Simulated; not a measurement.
# NdMg3, a composed functional: a self-consistent calculation at fixed positions

Program: an electronic-structure code (development build), plane waves with its own PAW datasets. The cell matches entry 1523650 of the Crystallography Open Database, at 0.976 times its volume per atom.

## Input

Lengths are in Å, energies in eV and positions fractional. Keys for the starting density, mixing and convergence are left out.

```yaml
crystal:
  lattice:
    - [0.0, 3.6655651, 3.6655651]
    - [3.6655651, 0.0, 3.6655651]
    - [3.6655651, 3.6655651, 0.0]
  atoms:
    - { symbol: Nd, position: [0.0, 0.0, 0.0] }
    - { symbol: Mg, position: [0.5, 0.5, 0.5] }
    - { symbol: Mg, position: [0.25, 0.25, 0.25] }
    - { symbol: Mg, position: [0.75, 0.75, 0.75] }
kpoints:
  mp_grid: { grid: [4, 4, 4], shift: [0.0, 0.0, 0.0] }
magnetization:
  spin_polarized: false
scf:
  occupations: { method: fermi_dirac, width: 0.0236 }
  lower_state_search: "off"
hamiltonian:
  pseudopotentials: { kind: paw }
  xc: { exchange: slater, correlation: pbe }
basis:
  ecutwfc: 420
```

## Result

- Free energy: -12741.9155 eV per cell, -3185.4789 eV per atom (its zero depends on the PAW datasets)
- Energy extrapolated to zero smearing: -12741.8738 eV per cell
- Valence electrons: 44
- k-points at the start of the run: 8
- Spin: not polarised

Electrons near each atom are the smooth valence density's integral over a sphere (radii in Å: Nd 1.40, Mg 1.40). The spheres may overlap, only waves up to 11 Å⁻¹ are summed, and the values aren't ionic charges.

| Atom | Electrons |
|---|---|
| Nd 1 | 11.56 |
| Mg 2 | 8.87 |
| Mg 3 | 8.97 |
| Mg 4 | 8.97 |

Long-wave Fourier components of the smooth valence density, as its integral over the cell times exp(-iG·r), in electrons:

| h k l | d, Å | Re | Im |
|---|---|---|---|
| 0 0 1 | 4.233 | 1.01 | 0.00 |
| 0 1 0 | 4.233 | 1.01 | 0.00 |
| 1 0 0 | 4.233 | 1.01 | 0.00 |
| 1 1 1 | 4.233 | 1.01 | 0.00 |
| 0 1 1 | 3.666 | 0.36 | 0.00 |
| 1 0 1 | 3.666 | 0.36 | 0.00 |
| 1 1 0 | 3.666 | 0.36 | 0.00 |
| 1 1 2 | 2.592 | 25.0 | 0.00 |
| 1 2 1 | 2.592 | 25.0 | 0.00 |
| 1 -1 0 | 2.592 | 25.0 | 0.00 |
| 2 1 1 | 2.592 | 25.0 | 0.00 |
| 0 1 -1 | 2.592 | 25.0 | 0.00 |
| 1 0 -1 | 2.592 | 25.0 | 0.00 |
| 0 1 2 | 2.210 | -2.04 | 0.00 |

This state isn't known to be the ground state.
